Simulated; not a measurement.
# InNPr3, PBE: a self-consistent calculation at fixed positions

Program: an electronic-structure code (development build), plane waves with its own PAW datasets. The cell is a known structure type with other elements put in, at an estimated volume. It was generated, and needn't be a real material.

## Input

Lengths are in Å, energies in eV and positions fractional. Keys for the starting density, mixing and convergence are left out.

```yaml
crystal:
  lattice:
    - [4.966735, 0.0, 0.0]
    - [0.0, 4.966735, 0.0]
    - [0.0, 0.0, 4.966735]
  atoms:
    - { symbol: In, position: [0.0, 0.0, 0.0] }
    - { symbol: "N", position: [0.5, 0.5, 0.5] }
    - { symbol: Pr, position: [0.5, 0.5, 0.0], spin: 2, spin_axis: [0.65418, 0.7442, 0.13498] }
    - { symbol: Pr, position: [0.0, 0.5, 0.5], spin: 2, spin_axis: [-0.11308, 0.28904, -0.95062] }
    - { symbol: Pr, position: [0.5, 0.0, 0.5], spin: 2, spin_axis: [0.28632, 0.08367, 0.95447] }
kpoints:
  mp_grid: { grid: [4, 4, 4], shift: [0.0, 0.0, 0.0] }
magnetization:
  noncollinear: true
  spin_orbit: false
scf:
  occupations: { method: fermi_dirac }
hamiltonian:
  pseudopotentials: { kind: paw }
  xc: pbe
basis:
  ecutwfc: 420
```

## Result

- Free energy: -26789.8433 eV per cell, -5357.9687 eV per atom (its zero depends on the PAW datasets)
- Energy extrapolated to zero smearing: -26789.5434 eV per cell
- Valence electrons: 57
- k-points at the start of the run: 27
- Spin: spinor wavefunctions
- Total spin moment of the cell: about (3.9, 5.7, 0.1) μB

Electrons near each atom are the smooth valence density's integral over a sphere (radii in Å: In 1.40, N 1.02, Pr 1.40). The spheres may overlap, only waves up to 11 Å⁻¹ are summed, and the values aren't ionic charges. The spin moments are the program's own, under a smooth weight round each atom that overlaps its neighbours', so an atom can show some of a neighbour's spin and they needn't add up to the total.

| Atom | Electrons | Spin moment (x, y, z), μB |
|---|---|---|
| In 1 | 11.52 | -0.01, -0.02, 0.00 |
| N 2 | 4.83 | -0.02, -0.03, 0.00 |
| Pr 3 | 10.53 | 1.11, 1.62, 0.02 |
| Pr 4 | 10.53 | 1.11, 1.61, 0.02 |
| Pr 5 | 10.53 | 1.11, 1.61, 0.02 |

Long-wave Fourier components of the smooth valence density, as its integral over the cell times exp(-iG·r), in electrons:

| h k l | d, Å | Re | Im |
|---|---|---|---|
| 0 0 1 | 4.967 | -3.17 | 0.00 |
| 0 1 0 | 4.967 | -3.18 | 0.00 |
| 1 0 0 | 4.967 | -3.19 | 0.00 |
| 0 1 1 | 3.512 | 5.67 | 0.00 |
| 0 1 -1 | 3.512 | 5.67 | 0.00 |
| 1 0 1 | 3.512 | 5.67 | 0.00 |
| 1 0 -1 | 3.512 | 5.67 | 0.00 |
| 1 1 0 | 3.512 | 5.67 | 0.00 |
| 1 -1 0 | 3.512 | 5.67 | 0.00 |
| 1 1 1 | 2.868 | 19.6 | 0.00 |
| 1 1 -1 | 2.868 | 19.6 | 0.00 |
| 1 -1 1 | 2.868 | 19.6 | 0.00 |
| 1 -1 -1 | 2.868 | 19.6 | 0.00 |
| 0 0 2 | 2.483 | 21.5 | 0.00 |

This state isn't known to be the ground state. An open f shell has many self-consistent states, and a run often ends in a higher one.
